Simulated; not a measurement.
# Re4Ga4Si4, r2SCAN: a self-consistent calculation at fixed positions

Program: an electronic-structure code (development build), plane waves with its own PAW datasets. The cell is strained, with displaced atoms. It was generated, and needn't be a real material.

## Input

Lengths are in Å, energies in eV and positions fractional. Keys for the starting density, mixing and convergence are left out.

```yaml
crystal:
  lattice:
    - [6.571925, -0.018788, 0.07429]
    - [-0.009394, 3.270276, -0.019339]
    - [3.379621, -0.058156, 8.279822]
  atoms:
    - { symbol: Re, position: [0.053265, 0.737493, 0.720805] }
    - { symbol: Re, position: [0.499876, 0.761728, 0.740229] }
    - { symbol: Re, position: [0.412794, 0.289178, 0.289266] }
    - { symbol: Re, position: [0.984122, 0.102443, 0.265981] }
    - { symbol: Ga, position: [0.163245, 0.207942, 0.931788] }
    - { symbol: Ga, position: [0.640025, 0.258078, 0.915764] }
    - { symbol: Ga, position: [0.308556, 0.756179, 0.106367] }
    - { symbol: Ga, position: [0.839649, 0.773417, 0.065922] }
    - { symbol: Si, position: [0.130102, 0.767114, 0.425196] }
    - { symbol: Si, position: [0.635918, 0.746271, 0.444503] }
    - { symbol: Si, position: [0.304935, 0.334178, 0.587899] }
    - { symbol: Si, position: [0.829342, 0.205563, 0.556991] }
kpoints:
  mp_grid: { grid: [3, 6, 3], shift: [0.5, 0.0, 0.0] }
magnetization:
  spin_polarized: false
scf:
  occupations: { method: fermi_dirac }
  lower_state_search: "off"
hamiltonian:
  pseudopotentials: { kind: paw }
  xc: r2scan
basis:
  ecutwfc: 500
```

## Result

- Free energy: -61238.1722 eV per cell, -5103.1810 eV per atom (its zero depends on the PAW datasets)
- Energy extrapolated to zero smearing: -61238.1444 eV per cell
- Valence electrons: 128
- k-points at the start of the run: 28
- Spin: not polarised

Electrons near each atom are the smooth valence density's integral over a sphere (radii in Å: Re 1.40, Ga 1.40, Si 1.40). The spheres may overlap, only waves up to 11 Å⁻¹ are summed, and the values aren't ionic charges.

| Atom | Electrons |
|---|---|
| Re 1 | 13.95 |
| Re 2 | 13.74 |
| Re 3 | 13.86 |
| Re 4 | 14.00 |
| Ga 5 | 12.36 |
| Ga 6 | 12.13 |
| Ga 7 | 12.64 |
| Ga 8 | 12.13 |
| Si 9 | 4.38 |
| Si 10 | 3.70 |
| Si 11 | 4.40 |
| Si 12 | 3.79 |

Long-wave Fourier components of the smooth valence density, as its integral over the cell times exp(-iG·r), in electrons:

| h k l | d, Å | Re | Im |
|---|---|---|---|
| 0 0 1 | 8.241 | 22.2 | -0.75 |
| 1 0 1 | 6.152 | -2.92 | -3.16 |
| 1 0 0 | 6.056 | 2.26 | -11.9 |
| 1 0 2 | 4.262 | -0.24 | 3.45 |
| 1 0 -1 | 4.168 | 4.52 | 4.87 |
| 0 0 2 | 4.120 | -14.1 | 1.00 |
| 2 0 1 | 3.285 | 12.4 | 2.50 |
| 0 1 0 | 3.270 | 8.63 | 4.43 |
| 2 0 2 | 3.076 | -11.9 | -0.63 |
| 0 1 -1 | 3.052 | 13.5 | 4.83 |
| 2 0 0 | 3.028 | 8.45 | 0.55 |
| 0 1 1 | 3.027 | -6.70 | -5.29 |
| 1 0 3 | 2.973 | 4.77 | 0.00 |
| 1 0 -2 | 2.920 | 3.99 | 12.4 |

This state isn't known to be the ground state.
